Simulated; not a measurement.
# O4Sr2Ni2, r2SCAN +U: a self-consistent calculation at fixed positions

Program: an electronic-structure code (development build), plane waves with its own PAW datasets. The cell is a known structure type with other elements put in, at an estimated volume. It was generated, and needn't be a real material.

## Input

Lengths are in Å, energies in eV and positions fractional. Keys for the starting density, mixing and convergence are left out.

```yaml
crystal:
  lattice:
    - [2.75851305, 4.42035534, 0.0]
    - [2.75851305, -4.42035534, 0.0]
    - [0.0, 0.0, -4.57427396]
  atoms:
    - { symbol: O, position: [0.33, 0.17, 0.75] }
    - { symbol: O, position: [0.67, 0.83, 0.25] }
    - { symbol: O, position: [0.17, 0.33, 0.25] }
    - { symbol: O, position: [0.83, 0.67, 0.75] }
    - { symbol: Sr, position: [0.345, 0.655, 0.75] }
    - { symbol: Sr, position: [0.655, 0.345, 0.25] }
    - { symbol: Ni, position: [0.0, 0.0, 0.0] }
    - { symbol: Ni, position: [0.0, 0.0, 0.5] }
kpoints:
  mp_grid: { grid: [4, 4, 4], shift: [0.0, 0.0, 0.0] }
magnetization:
  spin_polarized: true
scf:
  occupations: { method: methfessel_paxton, width: 0.0375 }
hamiltonian:
  pseudopotentials: { kind: paw }
  xc: r2scan
  hubbard:
    projectors: all-electron-ortho-atomic
    sites: [{ species: Ni, l: d, u_eff: 6.32 }]
basis:
  ecutwfc: 500
```

## Result

- Free energy: -21076.7597 eV per cell, -2634.5950 eV per atom (its zero depends on the PAW datasets)
- Energy extrapolated to zero smearing: -21076.7597 eV per cell
- Valence electrons: 80
- k-points at the start of the run: 36 (the crystal's symmetry wasn't imposed)
- Spin: collinear
- Total spin moment of the cell: about 0.0 μB

Electrons near each atom are the smooth valence density's integral over a sphere (radii in Å: O 0.95, Sr 1.40, Ni 1.38). The spheres may overlap, only waves up to 11 Å⁻¹ are summed, and the values aren't ionic charges. The spin moments are the program's own, from other spheres that don't overlap.

| Atom | Electrons | Spin moment, μB |
|---|---|---|
| O 1 | 5.71 | 0.01 |
| O 2 | 5.71 | 0.01 |
| O 3 | 5.71 | -0.01 |
| O 4 | 5.71 | -0.01 |
| Sr 5 | 8.05 | 0.00 |
| Sr 6 | 8.05 | 0.00 |
| Ni 7 | 18.40 | 0.00 |
| Ni 8 | 18.40 | 0.00 |

Long-wave Fourier components of the smooth valence density, as its integral over the cell times exp(-iG·r), in electrons:

| h k l | d, Å | Re | Im |
|---|---|---|---|
| 0 1 0 | 4.680 | 23.7 | 0.00 |
| 1 0 0 | 4.680 | 23.7 | 0.00 |
| 1 -1 0 | 4.420 | 37.8 | 0.00 |
| 0 1 1 | 3.271 | -8.50 | 0.00 |
| 0 1 -1 | 3.271 | 8.50 | 0.00 |
| 1 0 1 | 3.271 | 8.50 | 0.00 |
| 1 0 -1 | 3.271 | -8.50 | 0.00 |
| 1 -1 1 | 3.179 | 6.69 | 0.00 |
| 1 -1 -1 | 3.179 | -6.69 | 0.00 |
| 1 1 0 | 2.759 | 17.2 | 0.00 |
| 1 -2 0 | 2.599 | 32.5 | 0.00 |
| 2 -1 0 | 2.599 | 32.5 | 0.00 |
| 0 2 0 | 2.340 | 13.4 | 0.00 |
| 2 0 0 | 2.340 | 13.4 | 0.00 |

This state isn't known to be the ground state.
